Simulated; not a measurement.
# Si6Ag4Li6, r2SCAN: a self-consistent calculation at fixed positions

Program: an electronic-structure code (development build), plane waves with its own PAW datasets. The cell is disordered. It was generated, and needn't be a real material.

## Input

Lengths are in Å, energies in eV and positions fractional. Keys for the starting density, mixing and convergence are left out.

```yaml
crystal:
  lattice:
    - [6.784937, -1.341518, -1.207015]
    - [0.311406, 6.214908, -1.151361]
    - [-0.515049, -0.491462, 6.294269]
  atoms:
    - { symbol: Si, position: [0.193024, 0.614813, 0.795122] }
    - { symbol: Si, position: [0.053213, 0.244143, 0.177572] }
    - { symbol: Si, position: [0.717217, 0.491078, 0.918022] }
    - { symbol: Si, position: [0.823503, 0.651744, 0.315157] }
    - { symbol: Ag, position: [0.124984, 0.646157, 0.171109] }
    - { symbol: Ag, position: [0.312448, 0.25115, 0.837039] }
    - { symbol: Ag, position: [0.704211, 0.091451, 0.899559] }
    - { symbol: Ag, position: [0.537851, 0.790861, 0.080383] }
    - { symbol: Li, position: [0.336156, 0.438053, 0.512742] }
    - { symbol: Li, position: [0.028859, 0.933551, 0.837156] }
    - { symbol: Li, position: [0.036493, 0.016869, 0.456155] }
    - { symbol: Li, position: [0.363032, 0.857886, 0.595667] }
    - { symbol: Si, position: [0.907065, 0.331194, 0.664216] }
    - { symbol: Si, position: [0.509191, 0.456906, 0.236041] }
    - { symbol: Li, position: [0.68143, 0.684403, 0.631579] }
    - { symbol: Li, position: [0.331326, 0.053305, 0.2826] }
kpoints:
  mp_grid: { grid: [3, 3, 3], shift: [0.0, 0.5, 0.0] }
magnetization:
  spin_polarized: false
scf:
  occupations: { method: fermi_dirac }
  lower_state_search: "off"
hamiltonian:
  pseudopotentials: { kind: paw }
  xc: r2scan
basis:
  ecutwfc: 500
```

## Result

- Free energy: -35475.5520 eV per cell, -2217.2220 eV per atom (its zero depends on the PAW datasets)
- Energy extrapolated to zero smearing: -35475.4678 eV per cell
- Valence electrons: 118
- k-points at the start of the run: 14
- Spin: not polarised

Electrons near each atom are the smooth valence density's integral over a sphere (radii in Å: Si 1.40, Ag 1.40, Li 1.40). The spheres may overlap, only waves up to 11 Å⁻¹ are summed, and the values aren't ionic charges.

| Atom | Electrons |
|---|---|
| Si 1 | 3.45 |
| Si 2 | 3.16 |
| Si 3 | 3.48 |
| Si 4 | 3.55 |
| Ag 5 | 18.28 |
| Ag 6 | 18.19 |
| Ag 7 | 18.19 |
| Ag 8 | 18.24 |
| Li 9 | 3.17 |
| Li 10 | 2.92 |
| Li 11 | 3.01 |
| Li 12 | 2.82 |
| Si 13 | 3.18 |
| Si 14 | 3.40 |
| Li 15 | 3.04 |
| Li 16 | 2.83 |

Long-wave Fourier components of the smooth valence density, as its integral over the cell times exp(-iG·r), in electrons:

| h k l | d, Å | Re | Im |
|---|---|---|---|
| 1 0 0 | 6.712 | -12.1 | -9.05 |
| 0 1 0 | 6.008 | 2.68 | 4.87 |
| 0 0 1 | 5.881 | 39.4 | 2.41 |
| 1 0 -1 | 5.183 | -8.49 | 13.0 |
| 0 1 -1 | 5.010 | -24.7 | -10.5 |
| 1 -1 0 | 4.944 | -7.25 | 15.2 |
| 1 1 -1 | 4.184 | -0.67 | 15.6 |
| 1 1 0 | 4.121 | -12.1 | 14.9 |
| 1 0 1 | 3.922 | -17.5 | -3.02 |
| 1 -1 1 | 3.865 | -8.89 | 28.7 |
| 1 -1 -1 | 3.708 | -12.7 | 1.07 |
| 0 1 1 | 3.691 | 37.2 | 14.2 |
| 2 0 0 | 3.356 | -9.25 | -15.6 |
| 2 0 -1 | 3.335 | 13.9 | 5.30 |

This state isn't known to be the ground state.
